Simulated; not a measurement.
# Pt6Eu2P2, PBE: a self-consistent calculation at fixed positions

Program: an electronic-structure code (development build), plane waves with its own PAW datasets. The cell matches entry 7701236 of the Crystallography Open Database, at 1.010 times its volume per atom.

## Input

Lengths are in Å, energies in eV and positions fractional. Keys for the starting density, mixing and convergence are left out.

```yaml
crystal:
  lattice:
    - [5.764069, 0.0, 0.0]
    - [0.0, 5.764069, 0.0]
    - [0.0, 0.0, 5.439309]
  atoms:
    - { symbol: Pt, position: [0.0, 0.5, 0.1451] }
    - { symbol: Pt, position: [0.5, 0.0, 0.8549] }
    - { symbol: Pt, position: [0.25, 0.25, 0.5] }
    - { symbol: Pt, position: [0.25, 0.75, 0.5] }
    - { symbol: Pt, position: [0.75, 0.75, 0.5] }
    - { symbol: Pt, position: [0.75, 0.25, 0.5] }
    - { symbol: Eu, position: [0.0, 0.0, 0.0] }
    - { symbol: Eu, position: [0.5, 0.5, 0.0] }
    - { symbol: P, position: [0.0, 0.5, 0.7211] }
    - { symbol: P, position: [0.5, 0.0, 0.2789] }
kpoints:
  mp_grid: { grid: [3, 3, 4], shift: [0.0, 0.0, 0.0] }
magnetization:
  spin_polarized: false
scf:
  occupations: { method: fermi_dirac }
  lower_state_search: "off"
hamiltonian:
  pseudopotentials: { kind: paw }
  xc: pbe
basis:
  ecutwfc: 420
```

## Result

- Free energy: -94178.8439 eV per cell, -9417.8844 eV per atom (its zero depends on the PAW datasets)
- Energy extrapolated to zero smearing: -94177.9519 eV per cell
- Valence electrons: 152
- k-points at the start of the run: 9
- Spin: not polarised

Electrons near each atom are the smooth valence density's integral over a sphere (radii in Å: Pt 1.40, Eu 1.40, P 1.39). The spheres may overlap, only waves up to 11 Å⁻¹ are summed, and the values aren't ionic charges.

| Atom | Electrons |
|---|---|
| Pt 1 | 17.18 |
| Pt 2 | 17.18 |
| Pt 3 | 17.12 |
| Pt 4 | 17.12 |
| Pt 5 | 17.12 |
| Pt 6 | 17.12 |
| Eu 7 | 14.74 |
| Eu 8 | 14.74 |
| P 9 | 5.34 |
| P 10 | 5.34 |

Long-wave Fourier components of the smooth valence density, as its integral over the cell times exp(-iG·r), in electrons:

| h k l | d, Å | Re | Im |
|---|---|---|---|
| 0 0 1 | 5.439 | -16.0 | 0.00 |
| 1 1 0 | 4.076 | -8.60 | 0.00 |
| 1 -1 0 | 4.076 | -8.60 | 0.00 |
| 0 1 1 | 3.956 | 0.00 | 15.7 |
| 0 1 -1 | 3.956 | 0.00 | -15.7 |
| 1 0 1 | 3.956 | 0.00 | -15.7 |
| 1 0 -1 | 3.956 | 0.00 | 15.7 |
| 1 1 1 | 3.262 | 6.82 | 0.00 |
| 1 1 -1 | 3.262 | 6.82 | 0.00 |
| 1 -1 1 | 3.262 | 6.82 | 0.00 |
| 1 -1 -1 | 3.262 | 6.82 | 0.00 |
| 0 2 0 | 2.882 | 0.75 | 0.00 |
| 2 0 0 | 2.882 | 0.75 | 0.00 |
| 0 0 2 | 2.720 | 49.3 | 0.00 |

This state isn't known to be the ground state.
